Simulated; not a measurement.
# Zn2CaP2, a composed functional: a self-consistent calculation at fixed positions

Program: an electronic-structure code (development build), plane waves with its own PAW datasets. The cell is a crystal's, with a point defect. It was generated, and needn't be a real material.

## Input

Lengths are in Å, energies in eV and positions fractional. Keys for the starting density, mixing and convergence are left out.

```yaml
crystal:
  lattice:
    - [2.014622, 3.54731, 0.006023]
    - [-2.043797, 3.564154, 0.003018]
    - [0.005086, 0.008837, 6.934044]
  atoms:
    - { symbol: Zn, position: [0.319131, 0.338811, 0.634598] }
    - { symbol: Ca, position: [0.669938, 0.651034, 0.362636] }
    - { symbol: P, position: [0.328705, 0.309353, 0.272491] }
    - { symbol: P, position: [0.666336, 0.665342, 0.737421] }
    - { symbol: Zn, position: [0.987412, 0.012611, 0.997997] }
kpoints:
  mp_grid: { grid: [5, 5, 3], shift: [0.0, 0.0, 0.5] }
magnetization:
  spin_polarized: false
scf:
  occupations: { method: fermi_dirac }
  lower_state_search: "off"
hamiltonian:
  pseudopotentials: { kind: paw }
  xc: { exchange: rpw86, correlation: none }
basis:
  ecutwfc: 420
```

## Result

- Free energy: -9936.9209 eV per cell, -1987.3842 eV per atom (its zero depends on the PAW datasets)
- Energy extrapolated to zero smearing: -9936.9081 eV per cell
- Valence electrons: 44
- k-points at the start of the run: 38
- Spin: not polarised

Electrons near each atom are the smooth valence density's integral over a sphere (radii in Å: Zn 1.40, Ca 1.40, P 1.39). The spheres may overlap, only waves up to 11 Å⁻¹ are summed, and the values aren't ionic charges.

| Atom | Electrons |
|---|---|
| Zn 1 | 11.39 |
| Ca 2 | 9.00 |
| P 3 | 4.77 |
| P 4 | 4.55 |
| Zn 5 | 10.81 |

Long-wave Fourier components of the smooth valence density, as its integral over the cell times exp(-iG·r), in electrons:

| h k l | d, Å | Re | Im |
|---|---|---|---|
| 0 0 1 | 6.934 | -2.89 | 1.75 |
| 1 1 0 | 3.556 | -1.59 | 1.60 |
| 0 1 0 | 3.537 | -1.73 | -3.46 |
| 1 0 0 | 3.512 | -0.32 | -2.01 |
| 0 0 2 | 3.467 | 2.14 | -2.18 |
| 1 1 1 | 3.167 | 7.67 | -2.58 |
| 1 1 -1 | 3.161 | 19.8 | -0.24 |
| 0 1 -1 | 3.151 | 8.64 | 2.21 |
| 0 1 1 | 3.151 | 19.5 | 0.18 |
| 1 0 1 | 3.136 | 19.3 | 2.13 |
| 1 0 -1 | 3.130 | 6.87 | 3.16 |
| 1 1 2 | 2.486 | 19.5 | 2.05 |
| 1 1 -2 | 2.479 | -0.60 | -2.09 |
| 0 1 -2 | 2.476 | 18.8 | -1.68 |

This state isn't known to be the ground state.
